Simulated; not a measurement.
# V2Mg2O6, PBE: a self-consistent calculation at fixed positions

Program: an electronic-structure code (development build), plane waves with its own PAW datasets. The cell is strained, with displaced atoms. It was generated, and needn't be a real material.

## Input

Lengths are in Å, energies in eV and positions fractional. Keys for the starting density, mixing and convergence are left out.

```yaml
crystal:
  lattice:
    - [5.132712, 0.135966, -0.132709]
    - [2.437637, -4.883014, 0.01746]
    - [0.131405, 0.087663, -5.611054]
  atoms:
    - { symbol: V, position: [0.320467, 0.362402, 0.986575] }
    - { symbol: V, position: [0.677978, 0.65201, 0.996717] }
    - { symbol: Mg, position: [0.191544, 0.62862, 0.497188] }
    - { symbol: Mg, position: [0.804065, 0.377863, 0.501904] }
    - { symbol: O, position: [0.49528, 0.509486, 0.750004] }
    - { symbol: O, position: [0.004814, 0.499347, 0.250751] }
    - { symbol: O, position: [0.505947, 0.498788, 0.242758] }
    - { symbol: O, position: [0.005017, 0.498254, 0.758258] }
    - { symbol: O, position: [0.000254, 0.00464, 0.499718] }
    - { symbol: O, position: [0.499254, 0.998217, 0.005784] }
kpoints:
  mp_grid: { grid: [4, 4, 3], shift: [0.5, 0.5, 0.5] }
magnetization:
  spin_polarized: false
scf:
  occupations: { method: fermi_dirac, width: 0.0379 }
  lower_state_search: "off"
hamiltonian:
  pseudopotentials: { kind: paw }
  xc: pbe
basis:
  ecutwfc: 420
```

## Result

- Free energy: -13083.3583 eV per cell, -1308.3358 eV per atom (its zero depends on the PAW datasets)
- Energy extrapolated to zero smearing: -13083.3331 eV per cell
- Valence electrons: 82
- k-points at the start of the run: 24
- Spin: not polarised

Electrons near each atom are the smooth valence density's integral over a sphere (radii in Å: V 1.40, Mg 1.40, O 0.95). The spheres may overlap, only waves up to 11 Å⁻¹ are summed, and the values aren't ionic charges.

| Atom | Electrons |
|---|---|
| V 1 | 12.88 |
| V 2 | 13.07 |
| Mg 3 | 10.08 |
| Mg 4 | 10.12 |
| O 5 | 5.74 |
| O 6 | 5.68 |
| O 7 | 5.71 |
| O 8 | 5.72 |
| O 9 | 5.63 |
| O 10 | 5.74 |

Long-wave Fourier components of the smooth valence density, as its integral over the cell times exp(-iG·r), in electrons:

| h k l | d, Å | Re | Im |
|---|---|---|---|
| 0 0 1 | 5.604 | 4.73 | 0.83 |
| 0 1 0 | 4.944 | -35.4 | 0.93 |
| 1 0 0 | 4.647 | -2.82 | -0.29 |
| 1 1 0 | 4.456 | -1.81 | -0.02 |
| 0 1 -1 | 3.765 | -1.62 | 1.30 |
| 1 0 1 | 3.683 | -22.8 | -0.37 |
| 0 1 1 | 3.652 | -0.97 | -0.23 |
| 1 1 1 | 3.536 | -24.7 | 0.19 |
| 1 0 -1 | 3.480 | -23.5 | 0.17 |
| 1 1 -1 | 3.441 | -23.8 | 0.62 |
| 1 -1 0 | 2.839 | 2.87 | 1.05 |
| 0 0 2 | 2.802 | 20.5 | 1.52 |
| 1 2 0 | 2.709 | 2.18 | -0.99 |
| 1 -1 1 | 2.588 | 17.8 | 1.98 |

This state isn't known to be the ground state.
